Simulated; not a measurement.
# P4MoW, r2SCAN: a self-consistent calculation at fixed positions

Program: an electronic-structure code (development build), plane waves with its own PAW datasets. The cell is a crystal's, with a point defect. It was generated, and needn't be a real material.

## Input

Lengths are in Å, energies in eV and positions fractional. Keys for the starting density, mixing and convergence are left out.

```yaml
crystal:
  lattice:
    - [3.151246, 0.001531, -0.002204]
    - [1.572923, -5.544746, 0.004212]
    - [0.003463, 0.004736, -4.932911]
  atoms:
    - { symbol: P, position: [0.437823, 0.118586, 0.90767] }
    - { symbol: P, position: [0.568547, 0.8491, 0.365415] }
    - { symbol: P, position: [0.27195, 0.395528, 0.216872] }
    - { symbol: P, position: [0.753331, 0.602326, 0.703299] }
    - { symbol: Mo, position: [0.082324, 0.798929, 0.975098] }
    - { symbol: W, position: [0.89506, 0.18736, 0.47951] }
kpoints:
  mp_grid: { grid: [6, 3, 4], shift: [0.0, 0.0, 0.0] }
magnetization:
  spin_polarized: false
scf:
  occupations: { method: gaussian, width: 0.0634 }
  lower_state_search: "off"
hamiltonian:
  pseudopotentials: { kind: paw }
  xc: r2scan
basis:
  ecutwfc: 500
```

## Result

- Free energy: -18403.2824 eV per cell, -3067.2137 eV per atom (its zero depends on the PAW datasets)
- Energy extrapolated to zero smearing: -18403.2820 eV per cell
- Valence electrons: 48
- k-points at the start of the run: 38
- Spin: not polarised

Electrons near each atom are the smooth valence density's integral over a sphere (radii in Å: P 1.39, Mo 1.40, W 1.40). The spheres may overlap, only waves up to 11 Å⁻¹ are summed, and the values aren't ionic charges.

| Atom | Electrons |
|---|---|
| P 1 | 5.09 |
| P 2 | 5.10 |
| P 3 | 5.18 |
| P 4 | 5.17 |
| Mo 5 | 13.27 |
| W 6 | 12.77 |

Long-wave Fourier components of the smooth valence density, as its integral over the cell times exp(-iG·r), in electrons:

| h k l | d, Å | Re | Im |
|---|---|---|---|
| 0 1 0 | 5.545 | 6.83 | 0.94 |
| 0 0 1 | 4.933 | 0.46 | -0.42 |
| 0 1 -1 | 3.689 | 3.10 | 13.5 |
| 0 1 1 | 3.682 | -2.90 | 13.4 |
| 1 0 0 | 3.032 | 9.30 | 0.82 |
| 1 1 0 | 3.030 | 7.03 | 1.54 |
| 0 2 0 | 2.773 | -10.1 | -0.62 |
| 1 0 1 | 2.585 | -0.10 | -7.56 |
| 1 1 1 | 2.583 | -0.56 | 8.77 |
| 1 1 -1 | 2.581 | -0.79 | 8.58 |
| 1 0 -1 | 2.581 | 1.31 | -8.88 |
| 0 0 2 | 2.466 | 9.70 | 4.31 |
| 0 2 -1 | 2.419 | -2.71 | 6.13 |
| 0 2 1 | 2.415 | 1.33 | 6.25 |

This state isn't known to be the ground state.
